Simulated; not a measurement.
# Na6Al2P4, a composed functional: a self-consistent calculation at fixed positions

Program: an electronic-structure code (development build), plane waves with its own PAW datasets. The cell is strained, with displaced atoms. It was generated, and needn't be a real material.

## Input

Lengths are in Å, energies in eV and positions fractional. Keys for the starting density, mixing and convergence are left out.

```yaml
crystal:
  lattice:
    - [-0.061692, 0.041008, 6.266694]
    - [6.854621, 0.243102, -0.068757]
    - [3.694942, 6.62732, -3.123208]
  atoms:
    - { symbol: Na, position: [0.241531, 0.503295, 0.994849] }
    - { symbol: Na, position: [0.749039, 0.50429, 0.989185] }
    - { symbol: Al, position: [0.249661, 0.990047, 0.005485] }
    - { symbol: Al, position: [0.756886, 0.995554, 0.013071] }
    - { symbol: P, position: [0.090726, 0.096962, 0.206421] }
    - { symbol: P, position: [0.883661, 0.908893, 0.795699] }
    - { symbol: P, position: [0.404346, 0.2914, 0.81114] }
    - { symbol: P, position: [0.589463, 0.723516, 0.191409] }
    - { symbol: Na, position: [0.304417, 0.003147, 0.617239] }
    - { symbol: Na, position: [0.681638, 0.990008, 0.391088] }
    - { symbol: Na, position: [0.222704, 0.604203, 0.381808] }
    - { symbol: Na, position: [0.807221, 0.361986, 0.608114] }
kpoints:
  mp_grid: { grid: [3, 3, 3], shift: [0.0, 0.0, 0.0] }
magnetization:
  spin_polarized: false
scf:
  occupations: { method: fermi_dirac }
  lower_state_search: "off"
hamiltonian:
  pseudopotentials: { kind: paw }
  xc: { exchange: pbe, correlation: pbe }
basis:
  ecutwfc: 420
```

## Result

- Free energy: -13022.0710 eV per cell, -1085.1726 eV per atom (its zero depends on the PAW datasets)
- Energy extrapolated to zero smearing: -13022.0706 eV per cell
- Valence electrons: 80
- k-points at the start of the run: 14
- Spin: not polarised

Electrons near each atom are the smooth valence density's integral over a sphere (radii in Å: Na 1.40, Al 1.40, P 1.39). The spheres may overlap, only waves up to 11 Å⁻¹ are summed, and the values aren't ionic charges.

| Atom | Electrons |
|---|---|
| Na 1 | 8.31 |
| Na 2 | 8.34 |
| Al 3 | 2.25 |
| Al 4 | 2.30 |
| P 5 | 4.48 |
| P 6 | 4.50 |
| P 7 | 4.54 |
| P 8 | 4.66 |
| Na 9 | 8.23 |
| Na 10 | 8.24 |
| Na 11 | 8.27 |
| Na 12 | 8.30 |

Long-wave Fourier components of the smooth valence density, as the integral over the cell of the density times exp(-iG·r), in electrons:

| h k l | d, Å | Re | Im |
|---|---|---|---|
| 0 0 1 | 6.513 | 1.23 | 0.50 |
| 0 1 1 | 6.244 | -3.63 | 1.46 |
| 0 1 0 | 5.885 | -2.74 | -0.39 |
| 1 0 0 | 5.678 | -1.72 | -0.28 |
| 1 0 -1 | 5.615 | 2.24 | -0.85 |
| 1 -1 -1 | 4.668 | -1.88 | -1.32 |
| 1 1 0 | 4.573 | 0.44 | -0.12 |
| 1 -1 -2 | 3.865 | 6.64 | -1.50 |
| 1 1 1 | 3.850 | 5.60 | 0.57 |
| 0 1 2 | 3.791 | -23.4 | -3.32 |
| 1 -1 0 | 3.727 | -7.76 | 3.14 |
| 1 1 -1 | 3.644 | -8.67 | 0.22 |
| 1 0 1 | 3.593 | 0.26 | 0.88 |
| 0 1 -1 | 3.552 | -23.5 | 0.94 |

This state isn't known to be the ground state.
